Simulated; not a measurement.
# Hg6Si2O7, a composed functional: a self-consistent calculation at fixed positions

Program: an electronic-structure code (development build), plane waves with its own PAW datasets. The cell is a slab in vacuum. It was generated, and needn't be a real material.

## Input

Lengths are in Å, energies in eV and positions fractional. Keys for the starting density, mixing and convergence are left out.

```yaml
crystal:
  lattice:
    - [6.830743, 0.0, 0.0]
    - [1.650085, 5.534926, 0.0]
    - [0.0, 0.0, 22.45206209]
  atoms:
    - { symbol: Hg, position: [0.305581, 0.076125, 0.50869013] }
    - { symbol: Hg, position: [0.995141, 0.122316, 0.44391524] }
    - { symbol: Hg, position: [0.150849, 0.595598, 0.57434272] }
    - { symbol: Hg, position: [0.837478, 0.717256, 0.51343348] }
    - { symbol: Hg, position: [0.146166, 0.591758, 0.37858438] }
    - { symbol: Hg, position: [0.445046, 0.501053, 0.44429976] }
    - { symbol: Si, position: [0.675466, 0.908454, 0.38289593] }
    - { symbol: Si, position: [0.626658, 0.279173, 0.57364071] }
    - { symbol: O, position: [0.547751, 0.061213, 0.55920043] }
    - { symbol: O, position: [0.728878, 0.140445, 0.39549758] }
    - { symbol: O, position: [0.456739, 0.49332, 0.60875894] }
    - { symbol: O, position: [0.60823, 0.811618, 0.43887486] }
    - { symbol: O, position: [0.178108, 0.947841, 0.62141562] }
    - { symbol: O, position: [0.677653, 0.396769, 0.51083638] }
    - { symbol: O, position: [0.819923, 0.202984, 0.61212719] }
kpoints:
  mp_grid: { grid: [3, 3, 1], shift: [0.5, 0.0, 0.0] }
magnetization:
  spin_polarized: false
scf:
  occupations: { method: cold, width: 0.174 }
  lower_state_search: "off"
hamiltonian:
  pseudopotentials: { kind: paw }
  xc: { exchange: { rpbe: 0.55, slater: 0.45 }, correlation: pbesol }
efield:
  axis: 3
  dipole_correction: true
basis:
  ecutwfc: 420
```

## Result

- Free energy: -87138.3506 eV per cell, -5809.2234 eV per atom (its zero depends on the PAW datasets)
- Energy extrapolated to zero smearing: -87138.3608 eV per cell
- Valence electrons: 170
- k-points at the start of the run: 5
- Spin: not polarised

Electrons near each atom are the smooth valence density's integral over a sphere (radii in Å: Hg 1.40, Si 1.40, O 0.95). The spheres may overlap, only waves up to 11 Å⁻¹ are summed, and the values aren't ionic charges.

| Atom | Electrons |
|---|---|
| Hg 1 | 18.71 |
| Hg 2 | 18.65 |
| Hg 3 | 18.60 |
| Hg 4 | 18.61 |
| Hg 5 | 18.58 |
| Hg 6 | 18.65 |
| Si 7 | 6.20 |
| Si 8 | 8.07 |
| O 9 | 5.86 |
| O 10 | 5.84 |
| O 11 | 5.66 |
| O 12 | 5.85 |
| O 13 | 5.16 |
| O 14 | 5.74 |
| O 15 | 5.63 |

Long-wave Fourier components of the smooth valence density, as its integral over the cell times exp(-iG·r), in electrons:

| h k l | d, Å | Re | Im |
|---|---|---|---|
| 0 0 1 | 22.452 | -150 | -7.88 |
| 0 0 2 | 11.226 | 100 | 11.4 |
| 0 0 3 | 7.484 | -42.3 | -9.43 |
| 1 0 0 | 6.546 | 8.48 | -16.3 |
| 1 0 1 | 6.284 | -5.32 | 9.49 |
| 1 0 -1 | 6.284 | -5.91 | 15.5 |
| 1 0 2 | 5.655 | -2.83 | 0.25 |
| 1 0 -2 | 5.655 | 0.51 | -6.25 |
| 0 0 4 | 5.613 | -1.49 | 4.56 |
| 0 1 0 | 5.535 | -12.1 | 6.55 |
| 0 1 1 | 5.374 | 10.5 | -1.08 |
| 0 1 -1 | 5.374 | 6.84 | -8.83 |
| 1 1 0 | 4.987 | 12.4 | 23.6 |
| 0 1 2 | 4.964 | -0.30 | -2.66 |

This state isn't known to be the ground state.
